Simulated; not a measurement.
# Pt4Dy2, BLYP: a self-consistent calculation at fixed positions

Program: an electronic-structure code (development build), plane waves with its own PAW datasets. The cell is a slab in vacuum. It was generated, and needn't be a real material.

## Input

Lengths are in Å, energies in eV and positions fractional. Keys for the starting density, mixing and convergence are left out.

```yaml
crystal:
  lattice:
    - [5.394258, 0.0, 0.0]
    - [0.012272, 5.346268, 0.0]
    - [0.0, 0.0, 19.74433488]
  atoms:
    - { symbol: Pt, position: [0.689121, 0.577091, 0.4333943] }
    - { symbol: Pt, position: [0.940357, 0.804308, 0.51953629] }
    - { symbol: Pt, position: [0.171713, 0.5948, 0.43050323] }
    - { symbol: Pt, position: [0.938844, 0.303393, 0.52794107] }
    - { symbol: Dy, position: [0.468675, 0.552921, 0.56949677], spin: 5.0 }
    - { symbol: Dy, position: [0.444321, 0.063106, 0.46753394], spin: 5.0 }
kpoints:
  mp_grid: { grid: [4, 4, 1], shift: [0.5, 0.0, 0.0] }
magnetization:
  spin_polarized: true
scf:
  occupations: { method: methfessel_paxton, width: 0.028 }
hamiltonian:
  pseudopotentials: { kind: paw }
  xc: blyp
efield:
  axis: 3
  dipole_correction: true
  amplitude: 0.279
basis:
  ecutwfc: 420
```

## Result

- Free energy: -71453.2887 eV per cell, -11908.8815 eV per atom (its zero depends on the PAW datasets)
- Energy extrapolated to zero smearing: -71453.2890 eV per cell
- Valence electrons: 112
- k-points at the start of the run: 8
- Spin: collinear
- Total spin moment of the cell: about 9.0 μB

Electrons near each atom are the smooth valence density's integral over a sphere (radii in Å: Pt 1.40, Dy 1.40). The spheres may overlap, only waves up to 11 Å⁻¹ are summed, and the values aren't ionic charges. The spin moments are the program's own, from other spheres that don't overlap.

| Atom | Electrons | Spin moment, μB |
|---|---|---|
| Pt 1 | 17.06 | -0.01 |
| Pt 2 | 17.16 | -0.02 |
| Pt 3 | 17.03 | -0.01 |
| Pt 4 | 16.97 | -0.01 |
| Dy 5 | 17.81 | 4.44 |
| Dy 6 | 17.77 | 4.54 |

Long-wave Fourier components of the smooth valence density, as its integral over the cell times exp(-iG·r), in electrons:

| h k l | d, Å | Re | Im |
|---|---|---|---|
| 0 0 1 | 19.744 | -105 | -5.25 |
| 0 0 2 | 9.872 | 84.7 | 8.86 |
| 0 0 3 | 6.581 | -57.3 | -9.88 |
| 1 0 0 | 5.394 | -2.00 | 3.12 |
| 0 1 0 | 5.346 | -26.3 | 14.6 |
| 1 0 1 | 5.204 | -0.69 | -3.43 |
| 1 0 -1 | 5.204 | 2.22 | -3.33 |
| 0 1 1 | 5.160 | 26.2 | -11.8 |
| 0 1 -1 | 5.160 | 18.8 | -13.7 |
| 0 0 4 | 4.936 | 28.7 | 8.29 |
| 1 0 2 | 4.734 | 5.46 | 3.12 |
| 1 0 -2 | 4.734 | -0.26 | 4.98 |
| 0 1 2 | 4.701 | -18.6 | 6.79 |
| 0 1 -2 | 4.701 | -6.00 | 8.91 |

This state isn't known to be the ground state. An open f shell has many self-consistent states, and a run often ends in a higher one.
